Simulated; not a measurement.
# Te8Os4, BLYP: a self-consistent calculation at fixed positions

Program: an electronic-structure code (development build), plane waves with its own PAW datasets. The cell is a slab in vacuum. It was generated, and needn't be a real material.

## Input

Lengths are in Å, energies in eV and positions fractional. Keys for the starting density, mixing and convergence are left out.

```yaml
crystal:
  lattice:
    - [6.508424, 0.0, 0.0]
    - [0.157701, 6.413873, 0.0]
    - [0.0, 0.0, 22.70092089]
  atoms:
    - { symbol: Te, position: [0.429635, 0.426154, 0.58837186], spin: 0.0 }
    - { symbol: Te, position: [0.890593, 0.06389, 0.37443415], spin: 0.0 }
    - { symbol: Te, position: [0.682734, 0.932142, 0.50741779], spin: 0.0 }
    - { symbol: Te, position: [0.148061, 0.635809, 0.4356138], spin: 0.0 }
    - { symbol: Te, position: [0.623864, 0.604722, 0.38106393], spin: 0.0 }
    - { symbol: Te, position: [0.154353, 0.872016, 0.59814488], spin: 0.0 }
    - { symbol: Te, position: [0.393975, 0.13488, 0.42987413], spin: 0.0 }
    - { symbol: Te, position: [0.914059, 0.388455, 0.51437844], spin: 0.0 }
    - { symbol: Os, position: [0.028296, 0.050962, 0.4687554], spin: 2.0 }
    - { symbol: Os, position: [0.526903, 0.449813, 0.47666326], spin: 2.0 }
    - { symbol: Os, position: [0.135159, 0.528025, 0.62556585], spin: 2.0 }
    - { symbol: Os, position: [0.488187, 0.022001, 0.62471526], spin: 2.0 }
kpoints:
  mp_grid: { grid: [3, 3, 1], shift: [0.0, 0.0, 0.0] }
magnetization:
  spin_polarized: true
scf:
  occupations: { method: fermi_dirac }
hamiltonian:
  pseudopotentials: { kind: paw }
  xc: blyp
efield:
  axis: 3
  dipole_correction: true
  amplitude: 0.089
basis:
  ecutwfc: 420
```

## Result

- Free energy: -101602.8811 eV per cell, -8466.9068 eV per atom (its zero depends on the PAW datasets)
- Energy extrapolated to zero smearing: -101602.6793 eV per cell
- Valence electrons: 192
- k-points at the start of the run: 5
- Spin: collinear, with every site's spin moment under 0.01 μB

Electrons near each atom are the smooth valence density's integral over a sphere (radii in Å: Te 1.40, Os 1.40). The spheres may overlap, only waves up to 11 Å⁻¹ are summed, and the values aren't ionic charges.

| Atom | Electrons |
|---|---|
| Te 1 | 14.59 |
| Te 2 | 14.24 |
| Te 3 | 14.13 |
| Te 4 | 14.08 |
| Te 5 | 14.13 |
| Te 6 | 14.43 |
| Te 7 | 14.29 |
| Te 8 | 14.24 |
| Os 9 | 15.22 |
| Os 10 | 15.05 |
| Os 11 | 15.24 |
| Os 12 | 14.60 |

Long-wave Fourier components of the smooth valence density, as its integral over the cell times exp(-iG·r), in electrons:

| h k l | d, Å | Re | Im |
|---|---|---|---|
| 0 0 1 | 22.701 | -163 | 1.65 |
| 0 0 2 | 11.351 | 92.1 | 0.82 |
| 0 0 3 | 7.567 | -16.8 | -8.59 |
| 1 0 0 | 6.506 | -5.09 | -10.5 |
| 0 1 0 | 6.414 | 1.09 | -4.45 |
| 1 0 1 | 6.255 | 25.0 | 2.79 |
| 1 0 -1 | 6.255 | -17.8 | 12.2 |
| 0 1 1 | 6.172 | -2.38 | 2.01 |
| 0 1 -1 | 6.172 | 2.06 | 9.70 |
| 0 0 4 | 5.675 | -28.9 | 19.1 |
| 1 0 2 | 5.645 | -27.5 | 7.20 |
| 1 0 -2 | 5.645 | 28.3 | -5.72 |
| 0 1 2 | 5.584 | 1.73 | -3.26 |
| 0 1 -2 | 5.584 | -5.34 | -15.1 |

This state isn't known to be the ground state.
